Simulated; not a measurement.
# SrCu2P2O8, a composed functional +U: a self-consistent calculation at fixed positions

Program: an electronic-structure code (development build), plane waves with its own PAW datasets. The cell is a known structure type with other elements put in, at an estimated volume. It was generated, and needn't be a real material.

## Input

Lengths are in Å, energies in eV and positions fractional. Keys for the starting density, mixing and convergence are left out.

```yaml
crystal:
  lattice:
    - [2.37429751, 4.11240304, 0.0]
    - [-2.37429751, 4.11240304, 0.0]
    - [-2.37429751, 1.37079805, 7.66625944]
  atoms:
    - { symbol: Sr, position: [0.5, 0.0, 0.5] }
    - { symbol: Cu, position: [0.33117, 0.33766, 0.99351] }
    - { symbol: Cu, position: [0.66883, 0.66234, 0.00649] }
    - { symbol: P, position: [0.07358, 0.85284, 0.22074] }
    - { symbol: P, position: [0.92642, 0.14716, 0.77926] }
    - { symbol: O, position: [0.138, 0.724, 0.414] }
    - { symbol: O, position: [0.862, 0.276, 0.586] }
    - { symbol: O, position: [0.06129, 0.20042, 0.15537] }
    - { symbol: O, position: [0.73829, 0.90592, 0.15537] }
    - { symbol: O, position: [0.35579, 0.58292, 0.15537] }
    - { symbol: O, position: [0.93871, 0.79958, 0.84463] }
    - { symbol: O, position: [0.26171, 0.09408, 0.84463] }
    - { symbol: O, position: [0.64421, 0.41708, 0.84463] }
kpoints:
  mp_grid: { grid: [5, 5, 3], shift: [0.0, 0.0, 0.5] }
magnetization:
  spin_polarized: false
scf:
  occupations: { method: fermi_dirac }
  lower_state_search: "off"
hamiltonian:
  pseudopotentials: { kind: paw }
  xc: { exchange: { rpbe: 0.88, rpw86: 0.12 }, correlation: lda }
  hubbard:
    projectors: all-electron-ortho-atomic
    sites: [{ species: Cu, l: d, u_eff: 2.08 }]
basis:
  ecutwfc: 420
```

## Result

- Free energy: -23101.1913 eV per cell, -1777.0147 eV per atom (its zero depends on the PAW datasets)
- Energy extrapolated to zero smearing: -23101.0611 eV per cell
- Valence electrons: 106
- k-points at the start of the run: 38
- Spin: not polarised

Electrons near each atom are the smooth valence density's integral over a sphere (radii in Å: Sr 1.40, Cu 1.40, P 1.39, O 0.95). The spheres may overlap, only waves up to 11 Å⁻¹ are summed, and the values aren't ionic charges.

| Atom | Electrons |
|---|---|
| Sr 1 | 7.87 |
| Cu 2 | 19.01 |
| Cu 3 | 19.01 |
| P 4 | 10.01 |
| P 5 | 10.01 |
| O 6 | 5.97 |
| O 7 | 5.97 |
| O 8 | 5.96 |
| O 9 | 5.96 |
| O 10 | 5.96 |
| O 11 | 5.96 |
| O 12 | 5.96 |
| O 13 | 5.96 |

Eigenvalues of the Hubbard occupation matrices (for one spin):

- Cu 2 3d: 0.86 0.86 1.00 1.00 1.00
- Cu 3 3d: 0.86 0.86 1.00 1.00 1.00

Long-wave Fourier components of the smooth valence density, as its integral over the cell times exp(-iG·r), in electrons:

| h k l | d, Å | Re | Im |
|---|---|---|---|
| 0 0 1 | 7.666 | 38.5 | 0.00 |
| 0 1 1 | 4.048 | -8.05 | 0.00 |
| 1 0 0 | 4.048 | -8.05 | 0.00 |
| 1 1 0 | 4.048 | -8.05 | 0.00 |
| 0 1 0 | 3.872 | -6.85 | 0.00 |
| 1 0 -1 | 3.872 | -6.85 | 0.00 |
| 1 1 1 | 3.872 | -6.85 | 0.00 |
| 0 0 2 | 3.833 | 26.5 | 0.00 |
| 0 1 2 | 3.345 | -18.8 | 0.00 |
| 1 0 1 | 3.345 | -18.8 | 0.00 |
| 1 1 -1 | 3.345 | -18.8 | 0.00 |
| 1 0 -2 | 3.066 | -26.0 | 0.00 |
| 0 1 -1 | 3.066 | -26.0 | 0.00 |
| 1 1 2 | 3.066 | -26.0 | 0.00 |

This state isn't known to be the ground state.
